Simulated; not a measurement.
# CsHgP3, PBE with spin-orbit coupling: a self-consistent calculation at fixed positions

Program: an electronic-structure code (development build), plane waves with its own PAW datasets. The cell is a known structure type with other elements put in, at an estimated volume. It was generated, and needn't be a real material.

## Input

Lengths are in Å, energies in eV and positions fractional. Keys for the starting density, mixing and convergence are left out.

```yaml
crystal:
  lattice:
    - [4.888833, 0.0, 0.0]
    - [0.0, 4.888833, 0.0]
    - [0.0, 0.0, 4.888833]
  atoms:
    - { symbol: Cs, position: [0.0, 0.0, 0.0] }
    - { symbol: Hg, position: [0.5, 0.5, 0.5] }
    - { symbol: P, position: [0.0, 0.5, 0.5] }
    - { symbol: P, position: [0.5, 0.0, 0.5] }
    - { symbol: P, position: [0.5, 0.5, 0.0] }
kpoints:
  mp_grid: { grid: [4, 4, 4], shift: [0.5, 0.5, 0.5] }
magnetization:
  noncollinear: true
  spin_orbit: true
scf:
  occupations: { method: gaussian, width: 0.2572 }
hamiltonian:
  pseudopotentials: { kind: paw_fr }
  xc: pbe
basis:
  ecutwfc: 420
```

## Result

- Free energy: -21791.3470 eV per cell, -4358.2694 eV per atom (its zero depends on the PAW datasets)
- Energy extrapolated to zero smearing: -21791.2663 eV per cell
- Valence electrons: 44
- k-points at the start of the run: 4
- Spin: spinor wavefunctions, with every site's spin moment under 0.01 μB

Electrons near each atom are the smooth valence density's integral over a sphere (radii in Å: Cs 1.40, Hg 1.40, P 1.39). The spheres may overlap, only waves up to 11 Å⁻¹ are summed, and the values aren't ionic charges.

| Atom | Electrons |
|---|---|
| Cs 1 | 6.74 |
| Hg 2 | 19.06 |
| P 3 | 4.31 |
| P 4 | 4.31 |
| P 5 | 4.31 |

Long-wave Fourier components of the smooth valence density, as its integral over the cell times exp(-iG·r), in electrons:

| h k l | d, Å | Re | Im |
|---|---|---|---|
| 0 0 1 | 4.889 | -14.0 | 0.00 |
| 0 1 0 | 4.889 | -14.0 | 0.00 |
| 1 0 0 | 4.889 | -14.0 | 0.00 |
| 0 1 1 | 3.457 | 15.3 | 0.00 |
| 0 1 -1 | 3.457 | 15.3 | 0.00 |
| 1 0 1 | 3.457 | 15.3 | 0.00 |
| 1 0 -1 | 3.457 | 15.3 | 0.00 |
| 1 1 0 | 3.457 | 15.3 | 0.00 |
| 1 -1 0 | 3.457 | 15.3 | 0.00 |
| 1 1 1 | 2.823 | -4.78 | 0.00 |
| 1 1 -1 | 2.823 | -4.78 | 0.00 |
| 1 -1 1 | 2.823 | -4.78 | 0.00 |
| 1 -1 -1 | 2.823 | -4.78 | 0.00 |
| 0 0 2 | 2.444 | 14.7 | 0.00 |

This state isn't known to be the ground state.
